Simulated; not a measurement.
# Cu6La6Se6O6, a composed functional: a self-consistent calculation at fixed positions

Program: an electronic-structure code (development build), plane waves with its own PAW datasets. The cell is a slab in vacuum. It was generated, and needn't be a real material.

## Input

Lengths are in Å, energies in eV and positions fractional. Keys for the starting density, mixing and convergence are left out.

```yaml
crystal:
  lattice:
    - [3.94234, 0.0, 0.0]
    - [-0.061045, -4.008074, 0.0]
    - [0.0, 0.0, 34.420158]
  atoms:
    - { symbol: Cu, position: [0.697686, 0.271742, 0.229753], spin: 1.0 }
    - { symbol: Cu, position: [0.651875, 0.306184, 0.485063], spin: 1.0 }
    - { symbol: Cu, position: [0.623992, 0.233533, 0.743976], spin: 1.0 }
    - { symbol: Cu, position: [0.21475, 0.749668, 0.234583], spin: 1.0 }
    - { symbol: Cu, position: [0.125454, 0.735472, 0.485659], spin: 1.0 }
    - { symbol: Cu, position: [0.151536, 0.720677, 0.740207], spin: 1.0 }
    - { symbol: La, position: [0.195883, 0.21793, 0.144521], spin: 0.0 }
    - { symbol: La, position: [0.171859, 0.254339, 0.395577], spin: 0.0 }
    - { symbol: La, position: [0.164739, 0.2527, 0.650989], spin: 0.0 }
    - { symbol: La, position: [0.733821, 0.74533, 0.078607], spin: 0.0 }
    - { symbol: La, position: [0.678345, 0.743661, 0.325153], spin: 0.0 }
    - { symbol: La, position: [0.635141, 0.738666, 0.581651], spin: 0.0 }
    - { symbol: Se, position: [0.249775, 0.249965, 0.023171], spin: 0.0 }
    - { symbol: Se, position: [0.186225, 0.222229, 0.273111], spin: 0.0 }
    - { symbol: Se, position: [0.150881, 0.226864, 0.528602], spin: 0.0 }
    - { symbol: Se, position: [0.693102, 0.732177, 0.189253], spin: 0.0 }
    - { symbol: Se, position: [0.659438, 0.726069, 0.440072], spin: 0.0 }
    - { symbol: Se, position: [0.663577, 0.722662, 0.696841], spin: 0.0 }
    - { symbol: O, position: [0.769773, 0.217577, 0.106861], spin: 0.0 }
    - { symbol: O, position: [0.706347, 0.250849, 0.357894], spin: 0.0 }
    - { symbol: O, position: [0.667612, 0.246292, 0.617445], spin: 0.0 }
    - { symbol: O, position: [0.218028, 0.723397, 0.104802], spin: 0.0 }
    - { symbol: O, position: [0.217696, 0.760492, 0.360318], spin: 0.0 }
    - { symbol: O, position: [0.157687, 0.741146, 0.61644], spin: 0.0 }
kpoints:
  mp_grid: { grid: [5, 5, 1], shift: [0.5, 0.5, 0.0] }
magnetization:
  spin_polarized: true
scf:
  occupations: { method: fermi_dirac }
hamiltonian:
  pseudopotentials: { kind: paw }
  xc:
    exchange: { pbe: { weight: 1.0, kappa: 1.216, mu: 0.1759 } }
    correlation: pbe
basis:
  ecutwfc: 420
```

## Result

- Free energy: -113024.7524 eV per cell, -4709.3647 eV per atom (its zero depends on the PAW datasets)
- Energy extrapolated to zero smearing: -113024.6583 eV per cell
- Valence electrons: 312
- k-points at the start of the run: 13
- Spin: collinear

Electrons near each atom are the smooth valence density's integral over a sphere (radii in Å: Cu 1.40, La 1.40, Se 1.40, O 0.95). The spheres may overlap, only waves up to 11 Å⁻¹ are summed, and the values aren't ionic charges. The spin moments are the program's own, from other spheres that don't overlap.

| Atom | Electrons | Spin moment, μB |
|---|---|---|
| Cu 1 | 18.67 | 0.00 |
| Cu 2 | 18.66 | 0.00 |
| Cu 3 | 18.18 | 0.04 |
| Cu 4 | 18.68 | 0.00 |
| Cu 5 | 18.61 | 0.00 |
| Cu 6 | 18.28 | 0.03 |
| La 7 | 8.42 | 0.00 |
| La 8 | 8.39 | 0.00 |
| La 9 | 8.44 | 0.01 |
| La 10 | 8.60 | 0.01 |
| La 11 | 8.43 | 0.00 |
| La 12 | 8.37 | 0.00 |
| Se 13 | 14.73 | 0.74 |
| Se 14 | 15.24 | 0.00 |
| Se 15 | 15.17 | 0.00 |
| Se 16 | 15.27 | 0.00 |
| Se 17 | 15.24 | 0.00 |
| Se 18 | 15.18 | 0.03 |
| O 19 | 5.82 | 0.01 |
| O 20 | 5.75 | 0.00 |
| O 21 | 5.75 | 0.00 |
| O 22 | 5.79 | 0.01 |
| O 23 | 5.76 | 0.00 |
| O 24 | 5.76 | 0.00 |

Long-wave Fourier components of the smooth valence density, as the integral over the cell of the density times exp(-iG·r), in electrons:

| h k l | d, Å | Re | Im |
|---|---|---|---|
| 0 0 1 | 34.420 | -71.9 | -48.7 |
| 0 0 2 | 17.210 | -31.0 | -51.8 |
| 0 0 3 | 11.473 | -15.3 | -27.9 |
| 0 0 4 | 8.605 | 77.0 | 31.1 |
| 0 0 5 | 6.884 | -23.1 | -17.5 |
| 0 0 6 | 5.737 | -24.1 | -23.7 |
| 0 0 7 | 4.917 | -25.8 | -25.9 |
| 0 0 8 | 4.303 | 68.1 | 49.6 |
| 0 1 0 | 4.008 | -11.7 | 0.89 |
| 0 1 1 | 3.981 | 2.86 | -10.8 |
| 0 1 -1 | 3.981 | 13.2 | -7.61 |
| 1 0 0 | 3.942 | -4.86 | -1.94 |
| 1 0 1 | 3.916 | -4.47 | -12.5 |
| 1 0 -1 | 3.916 | 2.41 | -3.66 |

This state isn't known to be the ground state.
